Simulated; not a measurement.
# HF2Ca, r2SCAN: a self-consistent calculation at fixed positions

Program: an electronic-structure code (development build), plane waves with its own PAW datasets. The cell is a known structure type with other elements put in, at an estimated volume. It was generated, and needn't be a real material.

## Input

Lengths are in Å, energies in eV and positions fractional. Keys for the starting density, mixing and convergence are left out.

```yaml
crystal:
  lattice:
    - [1.775826, 3.075818, 0.0]
    - [-1.775826, 3.075818, 0.0]
    - [0.0, -2.050542, 4.685778]
  atoms:
    - { symbol: H, position: [0.5, 0.5, 0.5] }
    - { symbol: F, position: [0.4176, 0.4176, 0.2528] }
    - { symbol: F, position: [0.5824, 0.5824, 0.7472] }
    - { symbol: Ca, position: [0.0, 0.0, 0.0] }
kpoints:
  mp_grid: { grid: [6, 6, 4], shift: [0.0, 0.0, 0.0] }
magnetization:
  spin_polarized: false
scf:
  occupations: { method: fermi_dirac }
  lower_state_search: "off"
hamiltonian:
  pseudopotentials: { kind: paw }
  xc: r2scan
basis:
  ecutwfc: 500
```

## Result

- Free energy: -3459.4866 eV per cell, -864.8716 eV per atom (its zero depends on the PAW datasets)
- Energy extrapolated to zero smearing: -3459.4538 eV per cell
- Valence electrons: 25
- k-points at the start of the run: 47
- Spin: not polarised

Electrons near each atom are the smooth valence density's integral over a sphere (radii in Å: H 0.66, F 0.96, Ca 1.40). The spheres may overlap, only waves up to 11 Å⁻¹ are summed, and the values aren't ionic charges.

| Atom | Electrons |
|---|---|
| H 1 | 0.83 |
| F 2 | 6.81 |
| F 3 | 6.81 |
| Ca 4 | 8.55 |

Long-wave Fourier components of the smooth valence density, as its integral over the cell times exp(-iG·r), in electrons:

| h k l | d, Å | Re | Im |
|---|---|---|---|
| 0 0 1 | 4.686 | 6.43 | 0.00 |
| 1 0 0 | 3.005 | -4.29 | 0.00 |
| 1 1 -1 | 3.005 | -4.29 | 0.00 |
| 0 1 0 | 3.005 | -4.29 | 0.00 |
| 1 0 -1 | 2.818 | 11.1 | 0.00 |
| 1 1 0 | 2.818 | 11.1 | 0.00 |
| 0 1 -1 | 2.818 | 11.1 | 0.00 |
| 0 0 2 | 2.343 | -4.57 | 0.00 |
| 1 0 1 | 2.314 | 0.29 | 0.00 |
| 0 1 1 | 2.314 | 0.29 | 0.00 |
| 1 1 -2 | 2.314 | 0.29 | 0.00 |
| 0 1 -2 | 2.075 | 10.7 | 0.00 |
| 1 0 -2 | 2.075 | 10.7 | 0.00 |
| 1 1 1 | 2.075 | 10.7 | 0.00 |

This state isn't known to be the ground state.
